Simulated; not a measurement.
# Ir2O4, a composed functional: a self-consistent calculation at fixed positions

Program: an electronic-structure code (development build), plane waves with its own PAW datasets. The cell is a known structure type with other elements put in, at an estimated volume. It was generated, and needn't be a real material.

## Input

Lengths are in Å, energies in eV and positions fractional. Keys for the starting density, mixing and convergence are left out.

```yaml
crystal:
  lattice:
    - [4.615626, 0.0, 0.0]
    - [0.0, 4.615626, 0.0]
    - [0.0, 0.0, 3.181923]
  atoms:
    - { symbol: Ir, position: [0.0, 0.0, 0.0], spin: 1.0 }
    - { symbol: Ir, position: [0.5, 0.5, 0.5], spin: 1.0 }
    - { symbol: O, position: [0.31, 0.31, 0.0] }
    - { symbol: O, position: [0.19, 0.81, 0.5] }
    - { symbol: O, position: [0.69, 0.69, 0.0] }
    - { symbol: O, position: [0.81, 0.19, 0.5] }
kpoints:
  mp_grid: { grid: [4, 4, 6], shift: [0, 0, 0] }
magnetization:
  spin_polarized: true
scf:
  occupations: { method: fermi_dirac }
hamiltonian:
  pseudopotentials: { kind: paw }
  xc:
    exchange: hjs_pbesol
    correlation: pbesol
    exx: { coeff: 0.184, omega: 0.164 }
basis:
  ecutwfc: 420
```

## Result

- Free energy: -25895.1253 eV per cell, -4315.8542 eV per atom (its zero depends on the PAW datasets)
- Energy extrapolated to zero smearing: -25895.1014 eV per cell
- Valence electrons: 58
- k-points at the start of the run: 24
- Spin: collinear
- Total spin moment of the cell: about -1.7 μB

Electrons near each atom are the smooth valence density's integral over a sphere (radii in Å: Ir 1.40, O 0.95). The spheres may overlap, only waves up to 11 Å⁻¹ are summed, and the values aren't ionic charges. The spin moments are the program's own, from other spheres that don't overlap.

| Atom | Electrons | Spin moment, μB |
|---|---|---|
| Ir 1 | 16.31 | -0.39 |
| Ir 2 | 16.31 | -0.39 |
| O 3 | 5.71 | -0.17 |
| O 4 | 5.71 | -0.17 |
| O 5 | 5.71 | -0.17 |
| O 6 | 5.71 | -0.17 |

Long-wave Fourier components of the smooth valence density, as its integral over the cell times exp(-iG·r), in electrons:

| h k l | d, Å | Re | Im |
|---|---|---|---|
| 1 1 0 | 3.264 | 23.4 | 0.00 |
| 1 -1 0 | 3.264 | 23.4 | 0.00 |
| 0 1 1 | 2.620 | 11.1 | 0.00 |
| 0 1 -1 | 2.620 | 11.1 | 0.00 |
| 1 0 1 | 2.620 | 11.1 | 0.00 |
| 1 0 -1 | 2.620 | 11.1 | 0.00 |
| 0 2 0 | 2.308 | 4.15 | 0.00 |
| 2 0 0 | 2.308 | 4.15 | 0.00 |
| 1 1 1 | 2.278 | -12.0 | 0.00 |
| 1 1 -1 | 2.278 | -12.0 | 0.00 |
| 1 -1 1 | 2.278 | 12.0 | 0.00 |
| 1 -1 -1 | 2.278 | 12.0 | 0.00 |
| 1 2 0 | 2.064 | 7.96 | 0.00 |
| 1 -2 0 | 2.064 | -7.96 | 0.00 |

This state isn't known to be the ground state.
